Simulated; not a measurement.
# Au2B, a composed functional: a self-consistent calculation at fixed positions

Program: an electronic-structure code (development build), plane waves with its own PAW datasets. The cell is a known structure type with other elements put in, at an estimated volume. It was generated, and needn't be a real material.

## Input

Lengths are in Å, energies in eV and positions fractional. Keys for the starting density, mixing and convergence are left out.

```yaml
crystal:
  lattice:
    - [0.0, 3.840374, 0.0]
    - [3.840374, 0.0, 0.0]
    - [1.920187, 1.920187, -2.900221]
  atoms:
    - { symbol: Au, position: [0.75, 0.25, 0.5] }
    - { symbol: Au, position: [0.25, 0.75, 0.5] }
    - { symbol: B, position: [0.0, 0.0, 0.0] }
kpoints:
  mp_grid: { grid: [3, 3, 4], shift: [0, 0, 0] }
magnetization:
  spin_polarized: false
scf:
  occupations: { method: fermi_dirac, width: 0.0116 }
hamiltonian:
  pseudopotentials: { kind: paw }
  xc:
    exchange: pbe
    correlation: pbe
    exx: { coeff: 0.333, omega: 0.155 }
basis:
  ecutwfc: 420
```

## Result

The hybrid ran on the mesh above. Its free energy and density were then corrected to a 6×6×6 mesh, by adding the change that a PBE run showed between the two meshes.

- Free energy: -26460.2270 eV per cell, -8820.0757 eV per atom (its zero depends on the PAW datasets)
- Valence electrons: 41
- k-points at the start of the run: 14
- Spin: not polarised

Electrons near each atom are the smooth valence density's integral over a sphere (radii in Å: Au 1.40, B 1.15). The spheres may overlap, only waves up to 11 Å⁻¹ are summed, and the values aren't ionic charges.

| Atom | Electrons |
|---|---|
| Au 1 | 18.11 |
| Au 2 | 18.11 |
| B 3 | 2.58 |

Long-wave Fourier components of the smooth valence density, as its integral over the cell times exp(-iG·r), in electrons:

| h k l | d, Å | Re | Im |
|---|---|---|---|
| 0 1 0 | 3.202 | 1.37 | 0.00 |
| 0 1 1 | 3.202 | 1.37 | 0.00 |
| 1 0 0 | 3.202 | 1.37 | 0.00 |
| 1 0 1 | 3.202 | 1.37 | 0.00 |
| 0 0 1 | 2.900 | -21.5 | 0.00 |
| 1 1 1 | 2.716 | -20.3 | 0.00 |
| 1 -1 0 | 2.716 | -20.2 | 0.00 |
| 1 1 0 | 1.982 | 14.2 | 0.00 |
| 1 1 2 | 1.982 | 14.2 | 0.00 |
| 1 -1 1 | 1.982 | 14.2 | 0.00 |
| 1 -1 -1 | 1.982 | 14.2 | 0.00 |
| 0 2 1 | 1.920 | 13.4 | 0.00 |
| 2 0 1 | 1.920 | 13.4 | 0.00 |
| 0 1 2 | 1.727 | 0.09 | 0.00 |

This state isn't known to be the ground state.
